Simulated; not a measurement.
# Ba2CoO6W, PBE +U: a self-consistent calculation at fixed positions

Program: an electronic-structure code (development build), plane waves with its own PAW datasets. The cell matches entry 1534374 of the Crystallography Open Database, at 0.980 times its volume per atom.

## Input

Lengths are in Å, energies in eV and positions fractional. Keys for the starting density, mixing and convergence are left out.

```yaml
crystal:
  lattice:
    - [0.0, 4.023825, 4.023825]
    - [4.023825, 0.0, 4.023825]
    - [4.023825, 4.023825, 0.0]
  atoms:
    - { symbol: Ba, position: [0.25, 0.25, 0.25] }
    - { symbol: Ba, position: [0.75, 0.75, 0.75] }
    - { symbol: Co, position: [0.0, 0.0, 0.0], spin: 3.0 }
    - { symbol: O, position: [0.738, 0.262, 0.262] }
    - { symbol: O, position: [0.262, 0.738, 0.262] }
    - { symbol: O, position: [0.262, 0.738, 0.738] }
    - { symbol: O, position: [0.738, 0.262, 0.738] }
    - { symbol: O, position: [0.262, 0.262, 0.738] }
    - { symbol: O, position: [0.738, 0.738, 0.262] }
    - { symbol: W, position: [0.5, 0.5, 0.5], spin: 1.0 }
kpoints:
  mp_grid: { grid: [4, 4, 4], shift: [0.0, 0.0, 0.0] }
magnetization:
  spin_polarized: true
scf:
  occupations: { method: fermi_dirac }
hamiltonian:
  pseudopotentials: { kind: paw }
  xc: pbe
  hubbard:
    sites: [{ species: Co, l: d, u_eff: 4.95 }]
    projectors: all-electron-ortho-atomic
basis:
  ecutwfc: 420
```

## Result

- Free energy: -30821.7488 eV per cell, -3082.1749 eV per atom (its zero depends on the PAW datasets)
- Energy extrapolated to zero smearing: -30821.7488 eV per cell
- Valence electrons: 87
- k-points at the start of the run: 36 (the crystal's symmetry wasn't imposed)
- Spin: collinear
- Total spin moment of the cell: about 3.0 μB

Electrons near each atom are the smooth valence density's integral over a sphere (radii in Å: Ba 1.40, Co 1.39, O 0.95, W 1.40). The spheres may overlap, only waves up to 11 Å⁻¹ are summed, and the values aren't ionic charges. The spin moments are the program's own, from other spheres that don't overlap.

| Atom | Electrons | Spin moment, μB |
|---|---|---|
| Ba 1 | 7.40 | 0.00 |
| Ba 2 | 7.40 | 0.00 |
| Co 3 | 16.38 | 2.62 |
| O 4 | 5.76 | 0.03 |
| O 5 | 5.76 | 0.03 |
| O 6 | 5.76 | 0.03 |
| O 7 | 5.76 | 0.03 |
| O 8 | 5.76 | 0.03 |
| O 9 | 5.76 | 0.03 |
| W 10 | 13.60 | 0.02 |

Eigenvalues of the Hubbard occupation matrices (spin up; spin down):

- Co 3 3d: 0.99 0.99 0.99 0.99 1.00; 0.04 0.11 0.11 0.99 0.99

Long-wave Fourier components of the smooth valence density, as its integral over the cell times exp(-iG·r), in electrons:

| h k l | d, Å | Re | Im |
|---|---|---|---|
| 0 0 1 | 4.646 | 1.99 | 0.00 |
| 0 1 0 | 4.646 | 1.99 | 0.00 |
| 1 0 0 | 4.646 | 2.01 | 0.00 |
| 1 1 1 | 4.646 | 1.99 | 0.00 |
| 0 1 1 | 4.024 | 23.1 | 0.00 |
| 1 0 1 | 4.024 | 23.1 | 0.00 |
| 1 1 0 | 4.024 | 23.1 | 0.00 |
| 0 1 -1 | 2.845 | 16.4 | 0.00 |
| 1 0 -1 | 2.845 | 16.5 | 0.00 |
| 1 1 2 | 2.845 | 16.4 | 0.00 |
| 1 2 1 | 2.845 | 16.4 | 0.00 |
| 1 -1 0 | 2.845 | 16.5 | 0.00 |
| 2 1 1 | 2.845 | 16.5 | 0.00 |
| 0 1 2 | 2.426 | 6.18 | 0.00 |

This state isn't known to be the ground state.
